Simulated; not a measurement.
# In4Co6S4Sn, r2SCAN: a self-consistent calculation at fixed positions

Program: an electronic-structure code (development build), plane waves with its own PAW datasets. The cell is a crystal's, with a point defect. It was generated, and needn't be a real material.

## Input

Lengths are in Å, energies in eV and positions fractional. Keys for the starting density, mixing and convergence are left out.

```yaml
crystal:
  lattice:
    - [-0.007791, -3.203885, 4.587608]
    - [5.19865, -6.630271, -4.610975]
    - [2.926396, 1.707215, 4.585322]
  atoms:
    - { symbol: In, position: [0.987819, 0.995712, 0.000206] }
    - { symbol: In, position: [0.494874, 0.507274, 0.001306] }
    - { symbol: Co, position: [0.740422, 0.241897, 0.514469] }
    - { symbol: Co, position: [0.244839, 0.765078, 0.537567] }
    - { symbol: Co, position: [0.509788, 0.019378, 0.534458] }
    - { symbol: Co, position: [0.035476, 0.526476, 0.529253] }
    - { symbol: Co, position: [0.98962, 0.009983, 0.520914] }
    - { symbol: Co, position: [0.537453, 0.451874, 0.459713] }
    - { symbol: S, position: [0.59941, 0.123024, 0.837561] }
    - { symbol: S, position: [0.064111, 0.64707, 0.853382] }
    - { symbol: S, position: [0.965942, 0.359672, 0.164033] }
    - { symbol: S, position: [0.377876, 0.841197, 0.175944] }
    - { symbol: In, position: [0.222845, 0.258456, 0.529026] }
    - { symbol: In, position: [0.775356, 0.717645, 0.45431] }
    - { symbol: Sn, position: [0.913197, 0.199482, 0.874377] }
kpoints:
  mp_grid: { grid: [4, 2, 4], shift: [0.5, 0.0, 0.0] }
magnetization:
  spin_polarized: false
scf:
  occupations: { method: gaussian, width: 0.0713 }
  lower_state_search: "off"
hamiltonian:
  pseudopotentials: { kind: paw }
  xc: r2scan
basis:
  ecutwfc: 500
```

## Result

- Free energy: -62886.0820 eV per cell, -4192.4055 eV per atom (its zero depends on the PAW datasets)
- Energy extrapolated to zero smearing: -62886.0631 eV per cell
- Valence electrons: 192
- k-points at the start of the run: 16
- Spin: not polarised

Electrons near each atom are the smooth valence density's integral over a sphere (radii in Å: In 1.40, Co 1.39, S 1.32, Sn 1.40). The spheres may overlap, only waves up to 11 Å⁻¹ are summed, and the values aren't ionic charges.

| Atom | Electrons |
|---|---|
| In 1 | 11.64 |
| In 2 | 11.32 |
| Co 3 | 16.86 |
| Co 4 | 16.87 |
| Co 5 | 16.90 |
| Co 6 | 17.17 |
| Co 7 | 17.62 |
| Co 8 | 16.82 |
| S 9 | 6.42 |
| S 10 | 5.68 |
| S 11 | 5.99 |
| S 12 | 5.38 |
| In 13 | 11.96 |
| In 14 | 11.37 |
| Sn 15 | 14.16 |

Long-wave Fourier components of the smooth valence density, as its integral over the cell times exp(-iG·r), in electrons:

| h k l | d, Å | Re | Im |
|---|---|---|---|
| 0 1 0 | 8.956 | 4.31 | -15.9 |
| 0 1 -1 | 4.910 | -7.66 | -11.0 |
| 1 0 0 | 4.801 | 13.8 | 6.92 |
| 1 0 1 | 4.784 | 5.82 | 12.8 |
| 0 0 1 | 4.643 | -70.6 | 15.1 |
| 1 1 0 | 4.604 | 36.2 | 2.76 |
| 1 -1 1 | 4.591 | 17.7 | 2.94 |
| 0 2 0 | 4.478 | 14.6 | -10.3 |
| 0 2 -1 | 4.032 | -14.5 | 2.11 |
| 1 -1 0 | 3.937 | -9.82 | 2.89 |
| 1 1 1 | 3.926 | 2.36 | -7.84 |
| 1 2 0 | 3.629 | 3.48 | -13.8 |
| 1 -2 1 | 3.624 | -6.27 | -15.3 |
| 0 1 1 | 3.622 | 8.69 | 8.85 |

This state isn't known to be the ground state.
